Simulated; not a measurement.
# BaB6, a composed functional: a self-consistent calculation at fixed positions

Program: an electronic-structure code (development build), plane waves with its own PAW datasets. The cell is strained, with displaced atoms. It was generated, and needn't be a real material.

## Input

Lengths are in Å, energies in eV and positions fractional. Keys for the starting density, mixing and convergence are left out.

```yaml
crystal:
  lattice:
    - [4.129691, 0.026903, -0.065255]
    - [0.026903, 4.171626, -0.030113]
    - [-0.065255, -0.030113, 4.05254]
  atoms:
    - { symbol: Ba, position: [0.007656, 0.985314, 0.977211] }
    - { symbol: B, position: [0.216524, 0.506877, 0.479165] }
    - { symbol: B, position: [0.510476, 0.19814, 0.504781] }
    - { symbol: B, position: [0.78128, 0.506225, 0.487377] }
    - { symbol: B, position: [0.508935, 0.777612, 0.514291] }
    - { symbol: B, position: [0.487486, 0.476551, 0.193433] }
    - { symbol: B, position: [0.507099, 0.493478, 0.793334] }
kpoints:
  mp_grid: { grid: [3, 3, 3], shift: [0, 0, 0] }
magnetization:
  spin_polarized: false
scf:
  occupations: { method: fermi_dirac, width: 0.064 }
hamiltonian:
  pseudopotentials: { kind: paw }
  xc:
    exchange: pbe
    correlation: pbe
    exx: { coeff: 0.159, omega: 0.102 }
basis:
  ecutwfc: 420
```

## Result

The hybrid ran on the mesh above. Its free energy and density were then corrected to a 4×4×5 mesh, by adding the change that a PBE run showed between the two meshes.

- Free energy: -6890.7762 eV per cell, -984.3966 eV per atom (its zero depends on the PAW datasets)
- Valence electrons: 28
- k-points at the start of the run: 14
- Spin: not polarised

Electrons near each atom are the smooth valence density's integral over a sphere (radii in Å: Ba 1.40, B 1.15). The spheres may overlap, only waves up to 11 Å⁻¹ are summed, and the values aren't ionic charges.

| Atom | Electrons |
|---|---|
| Ba 1 | 7.51 |
| B 2 | 3.71 |
| B 3 | 3.63 |
| B 4 | 3.79 |
| B 5 | 3.84 |
| B 6 | 3.81 |
| B 7 | 3.87 |

Long-wave Fourier components of the smooth valence density, as its integral over the cell times exp(-iG·r), in electrons:

| h k l | d, Å | Re | Im |
|---|---|---|---|
| 0 1 0 | 4.171 | -1.77 | 0.38 |
| 1 0 0 | 4.128 | -1.92 | -0.08 |
| 0 0 1 | 4.051 | -1.53 | 0.65 |
| 1 1 0 | 2.953 | 4.90 | 0.48 |
| 1 0 -1 | 2.938 | 4.85 | -0.55 |
| 0 1 -1 | 2.927 | 4.71 | -0.76 |
| 1 -1 0 | 2.916 | 4.75 | -0.59 |
| 0 1 1 | 2.885 | 4.10 | 0.75 |
| 1 0 1 | 2.846 | 4.14 | -0.21 |
| 1 1 -1 | 2.424 | 3.29 | -0.17 |
| 1 -1 -1 | 2.380 | 3.38 | -0.69 |
| 1 -1 1 | 2.353 | 3.35 | -0.04 |
| 1 1 1 | 2.350 | 3.60 | 0.51 |
| 0 2 0 | 2.086 | 2.52 | 0.16 |

This state isn't known to be the ground state.
